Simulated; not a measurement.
# La4Ag4, a composed functional: a self-consistent calculation at fixed positions

Program: an electronic-structure code (development build), plane waves with its own PAW datasets. The cell is strained, with displaced atoms. It was generated, and needn't be a real material.

## Input

Lengths are in Å, energies in eV and positions fractional. Keys for the starting density, mixing and convergence are left out.

```yaml
crystal:
  lattice:
    - [3.757558, -0.043491, -3.804822]
    - [-0.004436, 7.777759, 0.082547]
    - [3.779526, 0.039056, 3.82679]
  atoms:
    - { symbol: La, position: [0.037207, 0.259996, 0.539537] }
    - { symbol: La, position: [0.029641, 0.752461, 0.524171] }
    - { symbol: La, position: [0.512877, 0.250776, 0.038749] }
    - { symbol: La, position: [0.509238, 0.745775, 0.950729] }
    - { symbol: Ag, position: [0.955493, 0.979906, 0.065659] }
    - { symbol: Ag, position: [0.00678, 0.529988, 0.002774] }
    - { symbol: Ag, position: [0.524472, 0.948262, 0.508175] }
    - { symbol: Ag, position: [0.483434, 0.55087, 0.472886] }
kpoints:
  mp_grid: { grid: [4, 3, 4], shift: [0.5, 0.0, 0.5] }
magnetization:
  spin_polarized: false
scf:
  occupations: { method: fermi_dirac, width: 0.071 }
  lower_state_search: "off"
hamiltonian:
  pseudopotentials: { kind: paw }
  xc:
    exchange: { pbe: { weight: 1.0, kappa: 1.088, mu: 0.1844 } }
    correlation: pbesol
basis:
  ecutwfc: 420
```

## Result

- Free energy: -55216.6998 eV per cell, -6902.0875 eV per atom (its zero depends on the PAW datasets)
- Energy extrapolated to zero smearing: -55216.6368 eV per cell
- Valence electrons: 120
- k-points at the start of the run: 24
- Spin: not polarised

Electrons near each atom are the smooth valence density's integral over a sphere (radii in Å: La 1.40, Ag 1.40). The spheres may overlap, only waves up to 11 Å⁻¹ are summed, and the values aren't ionic charges.

| Atom | Electrons |
|---|---|
| La 1 | 8.15 |
| La 2 | 8.28 |
| La 3 | 8.16 |
| La 4 | 8.28 |
| Ag 5 | 18.08 |
| Ag 6 | 18.10 |
| Ag 7 | 18.13 |
| Ag 8 | 18.14 |

Long-wave Fourier components of the smooth valence density, as its integral over the cell times exp(-iG·r), in electrons:

| h k l | d, Å | Re | Im |
|---|---|---|---|
| 0 1 0 | 7.776 | -0.58 | 16.9 |
| 0 0 1 | 5.378 | -1.39 | -5.34 |
| 1 0 0 | 5.347 | -0.66 | 2.55 |
| 0 1 1 | 4.453 | -2.78 | -8.18 |
| 1 -1 0 | 4.439 | 0.41 | 13.8 |
| 0 1 -1 | 4.394 | 0.33 | -2.53 |
| 1 1 0 | 4.373 | -1.21 | 3.86 |
| 0 2 0 | 3.888 | 28.8 | -0.97 |
| 1 0 -1 | 3.815 | 33.2 | 7.80 |
| 1 0 1 | 3.768 | 36.6 | 2.94 |
| 1 -1 -1 | 3.454 | 0.38 | -4.21 |
| 1 1 -1 | 3.397 | -5.74 | 21.3 |
| 1 -1 1 | 3.393 | -2.84 | -19.5 |
| 1 1 1 | 3.390 | 3.98 | 4.96 |

This state isn't known to be the ground state.
